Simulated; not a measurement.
# Ag6Sn2, PBE with spin-orbit coupling: a self-consistent calculation at fixed positions

Program: an electronic-structure code (development build), plane waves with its own PAW datasets. The cell is a crystal's, with a point defect. It was generated, and needn't be a real material.

## Input

Lengths are in Å, energies in eV and positions fractional. Keys for the starting density, mixing and convergence are left out.

```yaml
crystal:
  lattice:
    - [5.917916, 0.025005, -0.174091]
    - [0.020029, 4.744018, -0.046371]
    - [-0.15123, -0.050291, 5.088991]
  atoms:
    - { symbol: Ag, position: [0.015058, 0.252313, 0.640065] }
    - { symbol: Ag, position: [0.512959, 0.281542, 0.62242] }
    - { symbol: Sn, position: [0.519081, 0.809633, 0.362147] }
    - { symbol: Ag, position: [0.953906, 0.760417, 0.371038] }
    - { symbol: Ag, position: [0.246716, 0.830477, 0.828272] }
    - { symbol: Ag, position: [0.759487, 0.194579, 0.197908] }
    - { symbol: Ag, position: [0.255797, 0.24279, 0.185444] }
    - { symbol: Sn, position: [0.741552, 0.710494, 0.789695] }
kpoints:
  mp_grid: { grid: [3, 4, 4], shift: [0.5, 0.0, 0.0] }
magnetization:
  noncollinear: true
  spin_orbit: true
scf:
  occupations: { method: fermi_dirac }
hamiltonian:
  pseudopotentials: { kind: paw_fr }
  xc: pbe
basis:
  ecutwfc: 420
```

## Result

- Free energy: -57606.3340 eV per cell, -7200.7917 eV per atom (its zero depends on the PAW datasets)
- Energy extrapolated to zero smearing: -57606.2933 eV per cell
- Valence electrons: 142
- k-points at the start of the run: 26
- Spin: spinor wavefunctions, with every site's spin moment under 0.01 μB

Electrons near each atom are the smooth valence density's integral over a sphere (radii in Å: Ag 1.40, Sn 1.40). The spheres may overlap, only waves up to 11 Å⁻¹ are summed, and the values aren't ionic charges.

| Atom | Electrons |
|---|---|
| Ag 1 | 18.24 |
| Ag 2 | 18.34 |
| Sn 3 | 12.64 |
| Ag 4 | 18.36 |
| Ag 5 | 18.15 |
| Ag 6 | 18.30 |
| Ag 7 | 18.16 |
| Sn 8 | 12.53 |

Long-wave Fourier components of the smooth valence density, as its integral over the cell times exp(-iG·r), in electrons:

| h k l | d, Å | Re | Im |
|---|---|---|---|
| 1 0 0 | 5.910 | 4.55 | 0.90 |
| 0 0 1 | 5.082 | -18.4 | -1.61 |
| 0 1 0 | 4.743 | 12.9 | -11.9 |
| 1 0 -1 | 3.971 | -10.2 | -7.11 |
| 1 0 1 | 3.745 | 5.81 | -11.3 |
| 1 1 0 | 3.713 | -2.36 | -0.47 |
| 1 -1 0 | 3.686 | 3.52 | -8.67 |
| 0 1 -1 | 3.501 | 11.5 | 8.44 |
| 0 1 1 | 3.434 | -4.00 | -4.72 |
| 1 1 -1 | 3.075 | -10.6 | -15.9 |
| 1 -1 -1 | 3.015 | -12.8 | 4.13 |
| 2 0 0 | 2.955 | -2.50 | 1.59 |
| 1 -1 1 | 2.953 | 2.00 | -0.47 |
| 1 1 1 | 2.926 | 20.2 | 1.95 |

This state isn't known to be the ground state.
